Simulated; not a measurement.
# W2BiCuBr8, PBE: a self-consistent calculation at fixed positions

Program: an electronic-structure code (development build), plane waves with its own PAW datasets. The cell is a known structure type with other elements put in, then strained and with its atoms displaced. It was generated, and needn't be a real material.

## Input

Lengths are in Å, energies in eV and positions fractional. Keys for the starting density, mixing and convergence are left out.

```yaml
crystal:
  lattice:
    - [7.880807, -0.073238, 0.226287]
    - [-2.804402, 7.698493, -0.124054]
    - [-0.016294, -2.855636, 6.057302]
  atoms:
    - { symbol: W, position: [0.042694, 0.602329, 0.396498] }
    - { symbol: W, position: [0.38605, 0.591476, 0.906681] }
    - { symbol: Bi, position: [0.725743, 0.112812, 0.656369] }
    - { symbol: Cu, position: [0.186985, 0.100322, 0.181735] }
    - { symbol: Br, position: [0.17738, 0.795826, 0.171721] }
    - { symbol: Br, position: [0.938206, 0.833835, 0.624483] }
    - { symbol: Br, position: [0.786043, 0.345824, 0.112982] }
    - { symbol: Br, position: [0.177493, 0.400373, 0.119033] }
    - { symbol: Br, position: [0.485418, 0.341852, 0.624811] }
    - { symbol: Br, position: [0.656768, 0.796638, 0.072347] }
    - { symbol: Br, position: [0.052455, 0.424734, 0.64337] }
    - { symbol: Br, position: [0.379313, 0.79354, 0.677233] }
kpoints:
  mp_grid: { grid: [3, 3, 3], shift: [0.0, 0.0, 0.0] }
magnetization:
  spin_polarized: false
scf:
  occupations: { method: fermi_dirac }
  lower_state_search: "off"
hamiltonian:
  pseudopotentials: { kind: paw }
  xc: pbe
total_charge: 1
basis:
  ecutwfc: 420
```

## Result

- Free energy: -62060.3917 eV per cell, -5171.6993 eV per atom (its zero depends on the PAW datasets)
- Energy extrapolated to zero smearing: -62060.1795 eV per cell
- Valence electrons: 117
- k-points at the start of the run: 14
- Spin: not polarised

Electrons near each atom are the smooth valence density's integral over a sphere (radii in Å: W 1.40, Bi 1.40, Cu 1.40, Br 1.40). The spheres may overlap, only waves up to 11 Å⁻¹ are summed, and the values aren't ionic charges.

| Atom | Electrons |
|---|---|
| W 1 | 12.51 |
| W 2 | 12.45 |
| Bi 3 | 12.59 |
| Cu 4 | 18.02 |
| Br 5 | 6.13 |
| Br 6 | 6.21 |
| Br 7 | 6.13 |
| Br 8 | 6.23 |
| Br 9 | 6.04 |
| Br 10 | 6.31 |
| Br 11 | 6.10 |
| Br 12 | 6.05 |

Long-wave Fourier components of the smooth valence density, as its integral over the cell times exp(-iG·r), in electrons:

| h k l | d, Å | Re | Im |
|---|---|---|---|
| 1 0 0 | 7.311 | 11.7 | -19.2 |
| 0 1 0 | 6.921 | -4.33 | 1.04 |
| 1 -1 0 | 6.347 | -7.76 | 9.00 |
| 0 0 1 | 6.039 | 2.91 | -3.81 |
| 0 1 -1 | 6.014 | 2.21 | 4.91 |
| 1 -1 1 | 5.140 | -3.17 | -0.15 |
| 1 0 -1 | 5.008 | 8.77 | 8.15 |
| 1 0 1 | 4.369 | -29.7 | -31.8 |
| 1 1 0 | 4.290 | 5.08 | 4.05 |
| 1 1 -1 | 4.269 | 26.3 | -38.3 |
| 1 -2 1 | 3.920 | 19.1 | -37.0 |
| 2 -1 0 | 3.887 | -12.9 | -28.1 |
| 1 -1 -1 | 3.874 | 35.5 | 17.3 |
| 0 1 1 | 3.809 | -3.43 | -5.33 |

This state isn't known to be the ground state.
